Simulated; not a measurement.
# Nd4Pd2Si6, PBE: a self-consistent calculation at fixed positions

Program: an electronic-structure code (development build), plane waves with its own PAW datasets. The cell is a known structure type with other elements put in, then strained and with its atoms displaced. It was generated, and needn't be a real material.

## Input

Lengths are in Å, energies in eV and positions fractional. Keys for the starting density, mixing and convergence are left out.

```yaml
crystal:
  lattice:
    - [3.97482, 6.925032, -0.060116]
    - [-3.821984, 6.836792, 0.014747]
    - [-0.039226, -0.013725, 4.213448]
  atoms:
    - { symbol: Nd, position: [0.47089, 0.490162, 0.026801] }
    - { symbol: Nd, position: [0.496523, 0.9933, 0.965073] }
    - { symbol: Nd, position: [0.005395, 0.495656, 0.005212] }
    - { symbol: Pd, position: [0.325236, 0.34581, 0.495128] }
    - { symbol: Pd, position: [0.651048, 0.686178, 0.489242] }
    - { symbol: Si, position: [0.154814, 0.172815, 0.483127] }
    - { symbol: Si, position: [0.839292, 0.313781, 0.51191] }
    - { symbol: Si, position: [0.677646, 0.160037, 0.540487] }
    - { symbol: Si, position: [0.842412, 0.827131, 0.508385] }
    - { symbol: Si, position: [0.186379, 0.664043, 0.520016] }
    - { symbol: Si, position: [0.321914, 0.839335, 0.50271] }
    - { symbol: Nd, position: [0.980659, 0.014749, 0.986441] }
kpoints:
  mp_grid: { grid: [3, 3, 4], shift: [0.0, 0.5, 0.0] }
magnetization:
  spin_polarized: false
scf:
  occupations: { method: fermi_dirac }
  lower_state_search: "off"
hamiltonian:
  pseudopotentials: { kind: paw }
  xc: pbe
basis:
  ecutwfc: 420
```

## Result

- Free energy: -47086.5377 eV per cell, -3923.8781 eV per atom (its zero depends on the PAW datasets)
- Energy extrapolated to zero smearing: -47085.4445 eV per cell
- Valence electrons: 116
- k-points at the start of the run: 19
- Spin: not polarised

Electrons near each atom are the smooth valence density's integral over a sphere (radii in Å: Nd 1.40, Pd 1.40, Si 1.40). The spheres may overlap, only waves up to 11 Å⁻¹ are summed, and the values aren't ionic charges.

| Atom | Electrons |
|---|---|
| Nd 1 | 11.64 |
| Nd 2 | 11.60 |
| Nd 3 | 11.58 |
| Pd 4 | 17.84 |
| Pd 5 | 17.67 |
| Si 6 | 3.90 |
| Si 7 | 3.86 |
| Si 8 | 3.91 |
| Si 9 | 3.81 |
| Si 10 | 4.14 |
| Si 11 | 3.99 |
| Nd 12 | 11.67 |

Long-wave Fourier components of the smooth valence density, as its integral over the cell times exp(-iG·r), in electrons:

| h k l | d, Å | Re | Im |
|---|---|---|---|
| 1 1 0 | 6.880 | -12.7 | 2.90 |
| 1 0 0 | 6.848 | -13.2 | -2.85 |
| 0 1 0 | 6.718 | -12.2 | -0.24 |
| 0 0 1 | 4.213 | -4.92 | 0.48 |
| 2 1 0 | 3.992 | 24.5 | -0.34 |
| 1 2 0 | 3.915 | 23.9 | -7.67 |
| 1 -1 0 | 3.897 | 23.0 | 9.10 |
| 1 0 -1 | 3.620 | 12.6 | -0.34 |
| 1 1 -1 | 3.603 | 11.5 | 2.41 |
| 0 1 1 | 3.590 | 11.1 | 2.35 |
| 1 1 1 | 3.583 | 10.2 | 0.49 |
| 1 0 1 | 3.557 | 11.6 | 0.86 |
| 0 1 -1 | 3.548 | 10.2 | -6.96 |
| 2 2 0 | 3.440 | 12.6 | 5.64 |

This state isn't known to be the ground state.
